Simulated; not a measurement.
# Al2LuAs2, PBE: a self-consistent calculation at fixed positions

Program: an electronic-structure code (development build), plane waves with its own PAW datasets. The cell is a known structure type with other elements put in, then strained and with its atoms displaced. It was generated, and needn't be a real material.

## Input

Lengths are in Å, energies in eV and positions fractional. Keys for the starting density, mixing and convergence are left out.

```yaml
crystal:
  lattice:
    - [4.321784, 0.002016, -0.016439]
    - [-2.159146, 3.760493, 0.016741]
    - [-0.026141, 0.015647, 6.86175]
  atoms:
    - { symbol: Al, position: [0.332592, 0.656679, 0.637675] }
    - { symbol: Al, position: [0.659619, 0.340103, 0.35626] }
    - { symbol: Lu, position: [0.994138, 0.00511, 0.005814] }
    - { symbol: As, position: [0.333499, 0.673171, 0.247154] }
    - { symbol: As, position: [0.667076, 0.330587, 0.750993] }
kpoints:
  mp_grid: { grid: [5, 5, 3], shift: [0.5, 0.0, 0.0] }
magnetization:
  spin_polarized: false
scf:
  occupations: { method: fermi_dirac }
  lower_state_search: "off"
hamiltonian:
  pseudopotentials: { kind: paw }
  xc: pbe
basis:
  ecutwfc: 420
```

## Result

- Free energy: -25521.0119 eV per cell, -5104.2024 eV per atom (its zero depends on the PAW datasets)
- Energy extrapolated to zero smearing: -25520.9462 eV per cell
- Valence electrons: 61
- k-points at the start of the run: 38
- Spin: not polarised

Electrons near each atom are the smooth valence density's integral over a sphere (radii in Å: Al 1.40, Lu 1.40, As 1.40). The spheres may overlap, only waves up to 11 Å⁻¹ are summed, and the values aren't ionic charges.

| Atom | Electrons |
|---|---|
| Al 1 | 2.00 |
| Al 2 | 2.01 |
| Lu 3 | 22.77 |
| As 4 | 14.19 |
| As 5 | 14.16 |

Long-wave Fourier components of the smooth valence density, as its integral over the cell times exp(-iG·r), in electrons:

| h k l | d, Å | Re | Im |
|---|---|---|---|
| 0 0 1 | 6.862 | 20.4 | -0.89 |
| 0 1 0 | 3.761 | 7.21 | -0.51 |
| 1 0 0 | 3.749 | 6.72 | 0.71 |
| 1 -1 0 | 3.746 | 6.23 | 1.19 |
| 0 0 2 | 3.431 | -3.80 | -1.62 |
| 0 1 1 | 3.305 | 36.3 | -1.37 |
| 1 -1 -1 | 3.300 | 0.93 | 1.82 |
| 1 0 -1 | 3.296 | 35.8 | 1.19 |
| 0 1 -1 | 3.292 | 0.44 | 0.40 |
| 1 0 1 | 3.284 | 0.73 | -0.01 |
| 1 -1 1 | 3.276 | 35.3 | 0.85 |
| 1 -1 -2 | 2.541 | 24.0 | 2.17 |
| 0 1 2 | 2.541 | 24.3 | -1.60 |
| 1 0 -2 | 2.536 | 24.7 | 1.55 |

This state isn't known to be the ground state.
